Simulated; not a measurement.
# IrNCe, PBE: a self-consistent calculation at fixed positions

Program: an electronic-structure code (development build), plane waves with its own PAW datasets. The cell is a known structure type with other elements put in, then strained and with its atoms displaced. It was generated, and needn't be a real material.

## Input

Lengths are in Å, energies in eV and positions fractional. Keys for the starting density, mixing and convergence are left out.

```yaml
crystal:
  lattice:
    - [2.139878, 3.757455, 0.018516]
    - [-2.332266, 3.86853, 0.08559]
    - [-0.063183, 0.056619, 4.142673]
  atoms:
    - { symbol: Ir, position: [0.633026, 0.668454, 0.01842] }
    - { symbol: "N", position: [0.675597, 0.685829, 0.487668] }
    - { symbol: Ce, position: [0.988986, 0.037182, 0.453376] }
kpoints:
  mp_grid: { grid: [5, 5, 4], shift: [0.5, 0.5, 0.5] }
magnetization:
  spin_polarized: false
scf:
  occupations: { method: fermi_dirac }
  lower_state_search: "off"
hamiltonian:
  pseudopotentials: { kind: paw }
  xc: pbe
basis:
  ecutwfc: 420
```

## Result

- Free energy: -18896.1519 eV per cell, -6298.7173 eV per atom (its zero depends on the PAW datasets)
- Energy extrapolated to zero smearing: -18896.0512 eV per cell
- Valence electrons: 34
- k-points at the start of the run: 50
- Spin: not polarised

Electrons near each atom are the smooth valence density's integral over a sphere (radii in Å: Ir 1.40, N 1.02, Ce 1.40). The spheres may overlap, only waves up to 11 Å⁻¹ are summed, and the values aren't ionic charges.

| Atom | Electrons |
|---|---|
| Ir 1 | 15.95 |
| N 2 | 4.84 |
| Ce 3 | 9.27 |

Long-wave Fourier components of the smooth valence density, as its integral over the cell times exp(-iG·r), in electrons:

| h k l | d, Å | Re | Im |
|---|---|---|---|
| 0 0 1 | 4.140 | 2.01 | -3.81 |
| 0 1 0 | 3.939 | -1.21 | 12.9 |
| 1 1 0 | 3.808 | -0.04 | -15.5 |
| 1 0 0 | 3.772 | -3.52 | 12.8 |
| 0 1 1 | 2.911 | -6.53 | 5.65 |
| 1 1 1 | 2.840 | -6.26 | -6.37 |
| 1 0 -1 | 2.805 | -9.80 | 3.95 |
| 0 1 -1 | 2.799 | -7.97 | 6.41 |
| 1 0 1 | 2.772 | -7.39 | 3.26 |
| 1 1 -1 | 2.767 | -3.14 | -4.84 |
| 1 2 0 | 2.256 | 11.2 | -0.38 |
| 1 -1 0 | 2.233 | 11.1 | 2.33 |
| 2 1 0 | 2.162 | 10.1 | 1.82 |
| 0 0 2 | 2.070 | 9.69 | -0.19 |

This state isn't known to be the ground state.
